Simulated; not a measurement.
# N8, PBE: a self-consistent calculation at fixed positions

Program: an electronic-structure code (development build), plane waves with its own PAW datasets. The cell is strained, with displaced atoms. It was generated, and needn't be a real material.

## Input

Lengths are in Å, energies in eV and positions fractional. Keys for the starting density, mixing and convergence are left out.

```yaml
crystal:
  lattice:
    - [5.89466947, -0.00080625, 0.05773311]
    - [-0.00080625, 5.84298194, -0.06327804]
    - [0.05773311, -0.06327804, 5.82214247]
  atoms:
    - { symbol: "N", position: [0.05058194, 0.06420245, 0.04540445] }
    - { symbol: "N", position: [0.43632349, 0.94367244, 0.54223541] }
    - { symbol: "N", position: [0.55247078, 0.4465864, 0.95006446] }
    - { symbol: "N", position: [0.93853658, 0.55625666, 0.44183826] }
    - { symbol: "N", position: [0.94499464, 0.95866414, 0.94693847] }
    - { symbol: "N", position: [0.55370815, 0.0636615, 0.45829617] }
    - { symbol: "N", position: [0.4413801, 0.55355709, 0.05784766] }
    - { symbol: "N", position: [0.06621062, 0.453467, 0.55233527] }
kpoints:
  mp_grid: { grid: [3, 3, 3], shift: [0.0, 0.5, 0.5] }
magnetization:
  spin_polarized: false
scf:
  occupations: { method: fermi_dirac }
  lower_state_search: "off"
hamiltonian:
  pseudopotentials: { kind: paw }
  xc: pbe
basis:
  ecutwfc: 420
```

## Result

- Free energy: -3071.6148 eV per cell, -383.9519 eV per atom (its zero depends on the PAW datasets)
- Energy extrapolated to zero smearing: -3071.6148 eV per cell
- Valence electrons: 40
- k-points at the start of the run: 14
- Spin: not polarised

Electrons near each atom are the smooth valence density's integral over a sphere (radii in Å: N 1.02). The spheres may overlap, only waves up to 11 Å⁻¹ are summed, and the values aren't ionic charges.

| Atom | Electrons |
|---|---|
| N 1 | 5.74 |
| N 2 | 5.52 |
| N 3 | 5.58 |
| N 4 | 5.25 |
| N 5 | 5.74 |
| N 6 | 5.52 |
| N 7 | 5.58 |
| N 8 | 5.25 |

Long-wave Fourier components of the smooth valence density, as its integral over the cell times exp(-iG·r), in electrons:

| h k l | d, Å | Re | Im |
|---|---|---|---|
| 1 0 0 | 5.894 | -0.06 | -0.42 |
| 0 1 0 | 5.842 | -0.17 | -0.53 |
| 0 0 1 | 5.820 | -0.08 | -0.14 |
| 1 0 1 | 4.183 | 0.51 | 0.50 |
| 0 1 -1 | 4.169 | -0.17 | -1.12 |
| 1 1 0 | 4.149 | 0.51 | 0.11 |
| 1 -1 0 | 4.149 | 0.22 | 0.28 |
| 1 0 -1 | 4.101 | 0.36 | 0.12 |
| 0 1 1 | 4.079 | 0.19 | -0.05 |
| 1 -1 1 | 3.426 | 23.6 | 1.19 |
| 1 1 -1 | 3.381 | 23.6 | -0.65 |
| 1 1 1 | 3.376 | 23.1 | -0.30 |
| 1 -1 -1 | 3.333 | 23.4 | 0.93 |
| 2 0 0 | 2.947 | 18.7 | 0.48 |

This state isn't known to be the ground state.
